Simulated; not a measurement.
# ClF5, r2SCAN: a self-consistent calculation at fixed positions

Program: an electronic-structure code (development build), plane waves with its own PAW datasets. The system is an isolated atom, molecule or cluster in a periodic box.

## Input

Lengths are in Å, energies in eV and positions fractional. Keys for the starting density, mixing and convergence are left out.

```yaml
crystal:
  lattice:
    - [12.30127, 0.0, 0.0]
    - [0.0, 11.973005, 0.0]
    - [0.0, 0.0, 12.381317]
  atoms:
    - { symbol: Cl, position: [0.477710579, 0.518975199, 0.494059957] }
    - { symbol: F, position: [0.611369246, 0.546187175, 0.496584509] }
    - { symbol: F, position: [0.443080992, 0.399285863, 0.450294375] }
    - { symbol: F, position: [0.388630754, 0.600714137, 0.551117707] }
    - { symbol: F, position: [0.462265629, 0.569638676, 0.386118177] }
    - { symbol: F, position: [0.491813274, 0.457770836, 0.613881823] }
kpoints:
  mp_grid: { grid: [1, 1, 1], shift: [0.0, 0.0, 0.0] }
magnetization:
  spin_polarized: false
scf:
  occupations: { method: fermi_dirac }
  lower_state_search: "off"
hamiltonian:
  pseudopotentials: { kind: paw }
  xc: r2scan
basis:
  ecutwfc: 500
```

## Result

- Free energy: -5118.2710 eV per cell, -853.0452 eV per atom (its zero depends on the PAW datasets)
- Energy extrapolated to zero smearing: -5118.2710 eV per cell
- Valence electrons: 42
- k-points at the start of the run: 1
- Spin: not polarised

Electrons near each atom are the smooth valence density's integral over a sphere (radii in Å: Cl 1.28, F 0.96). The spheres may overlap, only waves up to 11 Å⁻¹ are summed, and the values aren't ionic charges.

| Atom | Electrons |
|---|---|
| Cl 1 | 9.18 |
| F 2 | 6.74 |
| F 3 | 6.80 |
| F 4 | 6.77 |
| F 5 | 6.95 |
| F 6 | 6.79 |

Long-wave Fourier components of the smooth valence density, as its integral over the cell times exp(-iG·r), in electrons:

| h k l | d, Å | Re | Im |
|---|---|---|---|
| 0 0 1 | 12.381 | -36.9 | -0.17 |
| 1 0 0 | 12.301 | -37.1 | -5.24 |
| 0 1 0 | 11.973 | -37.1 | 3.83 |
| 1 0 1 | 8.726 | 32.3 | 4.70 |
| 1 0 -1 | 8.726 | 32.4 | 3.92 |
| 0 1 1 | 8.607 | 33.2 | -3.56 |
| 0 1 -1 | 8.607 | 31.9 | -3.39 |
| 1 1 0 | 8.580 | 33.4 | 1.33 |
| 1 -1 0 | 8.580 | 32.2 | 6.30 |
| 1 1 1 | 7.052 | -29.8 | -0.11 |
| 1 1 -1 | 7.052 | -28.2 | -1.50 |
| 1 -1 1 | 7.052 | -27.1 | -6.09 |
| 1 -1 -1 | 7.052 | -29.2 | -4.40 |
| 0 0 2 | 6.191 | 24.5 | 0.39 |

This state isn't known to be the ground state.
